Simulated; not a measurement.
# LiS2Rb, B3LYP5: a self-consistent calculation at fixed positions

Program: an electronic-structure code (development build), plane waves with its own PAW datasets. The cell is a known structure type with other elements put in, then strained and with its atoms displaced. It was generated, and needn't be a real material.

## Input

Lengths are in Å, energies in eV and positions fractional. Keys for the starting density, mixing and convergence are left out.

```yaml
crystal:
  lattice:
    - [1.924587, 3.366055, 0.069219]
    - [-2.008816, 3.414684, 0.011428]
    - [0.13831, -2.171433, 7.366851]
  atoms:
    - { symbol: Li, position: [0.494578, 0.481826, 0.478522] }
    - { symbol: S, position: [0.236138, 0.180844, 0.667429] }
    - { symbol: S, position: [0.784417, 0.800098, 0.311104] }
    - { symbol: Rb, position: [0.989924, 0.978603, 0.996854] }
kpoints:
  mp_grid: { grid: [3, 3, 1], shift: [0, 0, 0] }
magnetization:
  spin_polarized: false
scf:
  occupations: { method: gaussian, width: 0.0107 }
hamiltonian:
  pseudopotentials: { kind: paw }
  xc: b3lyp5
basis:
  ecutwfc: 420
```

## Result

The hybrid ran on the mesh above. Its free energy and density were then corrected to a 5×5×3 mesh, by adding the change that a BLYP run showed between the two meshes.

- Free energy: -5291.7890 eV per cell, -1322.9473 eV per atom (its zero depends on the PAW datasets)
- Valence electrons: 24
- k-points at the start of the run: 5
- Spin: not polarised

Electrons near each atom are the smooth valence density's integral over a sphere (radii in Å: Li 1.40, S 1.32, Rb 1.40). The spheres may overlap, only waves up to 11 Å⁻¹ are summed, and the values aren't ionic charges.

| Atom | Electrons |
|---|---|
| Li 1 | 2.70 |
| S 2 | 5.03 |
| S 3 | 5.10 |
| Rb 4 | 7.49 |

Long-wave Fourier components of the smooth valence density, as its integral over the cell times exp(-iG·r), in electrons:

| h k l | d, Å | Re | Im |
|---|---|---|---|
| 0 0 1 | 7.390 | 0.32 | -0.54 |
| 0 0 2 | 3.695 | 2.64 | 0.18 |
| 0 1 0 | 3.391 | 5.16 | 0.56 |
| 1 0 0 | 3.345 | 3.75 | 0.18 |
| 1 1 -1 | 3.338 | 2.24 | 0.79 |
| 0 1 -1 | 3.297 | 0.62 | 0.54 |
| 1 1 0 | 3.263 | 1.22 | 1.24 |
| 1 0 -1 | 3.186 | 0.97 | 0.72 |
| 1 0 1 | 2.925 | 9.90 | 0.66 |
| 0 1 1 | 2.904 | 9.03 | 1.49 |
| 1 1 -2 | 2.860 | 10.0 | -0.21 |
| 0 1 -2 | 2.736 | 4.01 | 0.45 |
| 1 1 1 | 2.725 | 5.47 | 0.52 |
| 1 0 -2 | 2.632 | 4.38 | -0.07 |

This state isn't known to be the ground state.
